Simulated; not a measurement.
# CBrH3, PBE: a self-consistent calculation at fixed positions

Program: an electronic-structure code (development build), plane waves with its own PAW datasets. The system is an isolated atom, molecule or cluster in a periodic box.

## Input

Lengths are in Å, energies in eV and positions fractional. Keys for the starting density, mixing and convergence are left out.

```yaml
crystal:
  lattice:
    - [9.209039, 0.0, 0.0]
    - [0.0, 9.421742, 0.0]
    - [0.0, 0.0, 9.475025]
  atoms:
    - { symbol: C, position: [0.493858546, 0.525486591, 0.518222284] }
    - { symbol: Br, position: [0.596688859, 0.394206067, 0.391989258] }
    - { symbol: H, position: [0.449807369, 0.470076159, 0.608010742] }
    - { symbol: H, position: [0.566010132, 0.605793933, 0.549850325] }
    - { symbol: H, position: [0.403311141, 0.572887895, 0.464843143] }
kpoints:
  mp_grid: { grid: [1, 1, 1], shift: [0.0, 0.0, 0.0] }
magnetization:
  spin_polarized: false
scf:
  occupations: { method: gaussian, width: 0.0138 }
  lower_state_search: "off"
hamiltonian:
  pseudopotentials: { kind: paw }
  xc: pbe
basis:
  ecutwfc: 420
```

## Result

- Free energy: -3082.4591 eV per cell, -616.4918 eV per atom (its zero depends on the PAW datasets)
- Energy extrapolated to zero smearing: -3082.4591 eV per cell
- Valence electrons: 14
- k-points at the start of the run: 1
- Spin: not polarised

Electrons near each atom are the smooth valence density's integral over a sphere (radii in Å: C 1.06, Br 1.40, H 0.66). The spheres may overlap, only waves up to 11 Å⁻¹ are summed, and the values aren't ionic charges.

| Atom | Electrons |
|---|---|
| C 1 | 4.46 |
| Br 2 | 6.14 |
| H 3 | 0.89 |
| H 4 | 0.92 |
| H 5 | 0.90 |

Long-wave Fourier components of the smooth valence density, as its integral over the cell times exp(-iG·r), in electrons:

| h k l | d, Å | Re | Im |
|---|---|---|---|
| 0 0 1 | 9.475 | -11.3 | -3.00 |
| 0 1 0 | 9.422 | -11.3 | -2.62 |
| 1 0 0 | 9.209 | -11.5 | 3.11 |
| 0 1 1 | 6.681 | 6.90 | 3.51 |
| 0 1 -1 | 6.681 | 11.5 | -0.42 |
| 1 0 1 | 6.604 | 11.5 | -0.10 |
| 1 0 -1 | 6.604 | 7.36 | -4.17 |
| 1 1 0 | 6.586 | 11.4 | -0.34 |
| 1 -1 0 | 6.586 | 7.38 | -3.86 |
| 1 1 1 | 5.408 | -9.02 | -2.08 |
| 1 1 -1 | 5.408 | -9.48 | 2.95 |
| 1 -1 1 | 5.408 | -9.58 | 2.34 |
| 1 -1 -1 | 5.408 | -3.01 | 2.37 |
| 0 0 2 | 4.737 | 5.76 | 3.14 |

This state isn't known to be the ground state.
